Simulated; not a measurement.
# Rb2S6N2, PBE0: a self-consistent calculation at fixed positions

Program: an electronic-structure code (development build), plane waves with its own PAW datasets. The cell is a known structure type with other elements put in, at an estimated volume. It was generated, and needn't be a real material.

## Input

Lengths are in Å, energies in eV and positions fractional. Keys for the starting density, mixing and convergence are left out.

```yaml
crystal:
  lattice:
    - [6.55282, 0.0, 0.0]
    - [0.0, 5.990852, 0.0]
    - [0.0, 0.0, 5.547985]
  atoms:
    - { symbol: Rb, position: [0.0, 0.5, 0.6] }
    - { symbol: Rb, position: [0.5, 0.0, 0.4] }
    - { symbol: S, position: [0.0, 0.0, 0.26] }
    - { symbol: S, position: [0.5, 0.5, 0.74] }
    - { symbol: S, position: [0.19, 0.0, 0.87] }
    - { symbol: S, position: [0.81, 0.0, 0.87] }
    - { symbol: S, position: [0.69, 0.5, 0.13] }
    - { symbol: S, position: [0.31, 0.5, 0.13] }
    - { symbol: "N", position: [0.0, 0.0, 0.0] }
    - { symbol: "N", position: [0.5, 0.5, 0.0] }
kpoints:
  mp_grid: { grid: [2, 2, 2], shift: [0, 0, 0] }
magnetization:
  spin_polarized: false
scf:
  occupations: { method: fermi_dirac, width: 0.1232 }
hamiltonian:
  pseudopotentials: { kind: paw }
  xc: pbe0
basis:
  ecutwfc: 420
```

## Result

The hybrid ran on the mesh above. Its free energy and density were then corrected to a 3×3×3 mesh, by adding the change that a PBE run showed between the two meshes.

- Free energy: -12714.5472 eV per cell, -1271.4547 eV per atom (its zero depends on the PAW datasets)
- Valence electrons: 64
- k-points at the start of the run: 8
- Spin: not polarised

Electrons near each atom are the smooth valence density's integral over a sphere (radii in Å: Rb 1.40, S 1.32, N 1.02). The spheres may overlap, only waves up to 11 Å⁻¹ are summed, and the values aren't ionic charges.

| Atom | Electrons |
|---|---|
| Rb 1 | 7.47 |
| Rb 2 | 7.47 |
| S 3 | 6.42 |
| S 4 | 6.42 |
| S 5 | 6.43 |
| S 6 | 6.43 |
| S 7 | 6.43 |
| S 8 | 6.43 |
| N 9 | 6.37 |
| N 10 | 6.37 |

Long-wave Fourier components of the smooth valence density, as its integral over the cell times exp(-iG·r), in electrons:

| h k l | d, Å | Re | Im |
|---|---|---|---|
| 0 0 1 | 5.548 | 9.81 | 0.00 |
| 1 1 0 | 4.421 | 10.3 | 0.00 |
| 1 -1 0 | 4.421 | 10.3 | 0.00 |
| 1 0 1 | 4.234 | 0.00 | 3.28 |
| 1 0 -1 | 4.234 | 0.00 | -3.28 |
| 0 1 1 | 4.071 | 0.00 | -3.33 |
| 0 1 -1 | 4.071 | 0.00 | 3.33 |
| 1 1 1 | 3.458 | 17.6 | 0.00 |
| 1 1 -1 | 3.458 | 17.6 | 0.00 |
| 1 -1 1 | 3.458 | 17.6 | 0.00 |
| 1 -1 -1 | 3.458 | 17.6 | 0.00 |
| 2 0 0 | 3.276 | 12.7 | 0.00 |
| 0 2 0 | 2.995 | 30.4 | 0.00 |
| 2 0 1 | 2.821 | -5.13 | 0.00 |

This state isn't known to be the ground state.
